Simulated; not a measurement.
# Zr2Br6, r2SCAN: a self-consistent calculation at fixed positions

Program: an electronic-structure code (development build), plane waves with its own PAW datasets. The cell is a known structure type with other elements put in, at an estimated volume. It was generated, and needn't be a real material.

## Input

Lengths are in Å, energies in eV and positions fractional. Keys for the starting density, mixing and convergence are left out.

```yaml
crystal:
  lattice:
    - [3.268987, 5.662048, 0.0]
    - [-3.268987, 5.662048, 0.0]
    - [0.0, 0.0, 5.987883]
  atoms:
    - { symbol: Zr, position: [0.0, 0.0, 0.0] }
    - { symbol: Zr, position: [0.0, 0.0, 0.5] }
    - { symbol: Br, position: [0.325, 0.675, 0.25] }
    - { symbol: Br, position: [0.325, 0.0, 0.75] }
    - { symbol: Br, position: [0.0, 0.325, 0.25] }
    - { symbol: Br, position: [0.675, 0.325, 0.75] }
    - { symbol: Br, position: [0.675, 0.0, 0.25] }
    - { symbol: Br, position: [0.0, 0.675, 0.75] }
kpoints:
  mp_grid: { grid: [3, 3, 3], shift: [0.0, 0.0, 0.5] }
magnetization:
  spin_polarized: false
scf:
  occupations: { method: fermi_dirac }
  lower_state_search: "off"
hamiltonian:
  pseudopotentials: { kind: paw }
  xc: r2scan
basis:
  ecutwfc: 500
```

## Result

- Free energy: -25159.2466 eV per cell, -3144.9058 eV per atom (its zero depends on the PAW datasets)
- Energy extrapolated to zero smearing: -25159.1657 eV per cell
- Valence electrons: 66
- k-points at the start of the run: 6
- Spin: not polarised

Electrons near each atom are the smooth valence density's integral over a sphere (radii in Å: Zr 1.40, Br 1.40). The spheres may overlap, only waves up to 11 Å⁻¹ are summed, and the values aren't ionic charges.

| Atom | Electrons |
|---|---|
| Zr 1 | 10.22 |
| Zr 2 | 10.22 |
| Br 3 | 6.22 |
| Br 4 | 6.22 |
| Br 5 | 6.22 |
| Br 6 | 6.22 |
| Br 7 | 6.22 |
| Br 8 | 6.22 |

Long-wave Fourier components of the smooth valence density, as its integral over the cell times exp(-iG·r), in electrons:

| h k l | d, Å | Re | Im |
|---|---|---|---|
| 1 1 0 | 5.662 | 19.9 | 0.00 |
| 0 1 0 | 5.662 | 19.9 | 0.00 |
| 1 0 0 | 5.662 | 19.9 | 0.00 |
| 1 2 0 | 3.269 | 3.21 | 0.00 |
| 2 1 0 | 3.269 | 3.21 | 0.00 |
| 1 -1 0 | 3.269 | 3.21 | 0.00 |
| 0 0 2 | 2.994 | -5.75 | 0.00 |
| 1 2 1 | 2.869 | 13.7 | 0.00 |
| 1 2 -1 | 2.869 | -13.7 | 0.00 |
| 2 1 1 | 2.869 | -13.7 | 0.00 |
| 2 1 -1 | 2.869 | 13.7 | 0.00 |
| 1 -1 1 | 2.869 | 13.7 | 0.00 |
| 1 -1 -1 | 2.869 | -13.7 | 0.00 |
| 2 2 0 | 2.831 | 10.1 | 0.00 |

This state isn't known to be the ground state.
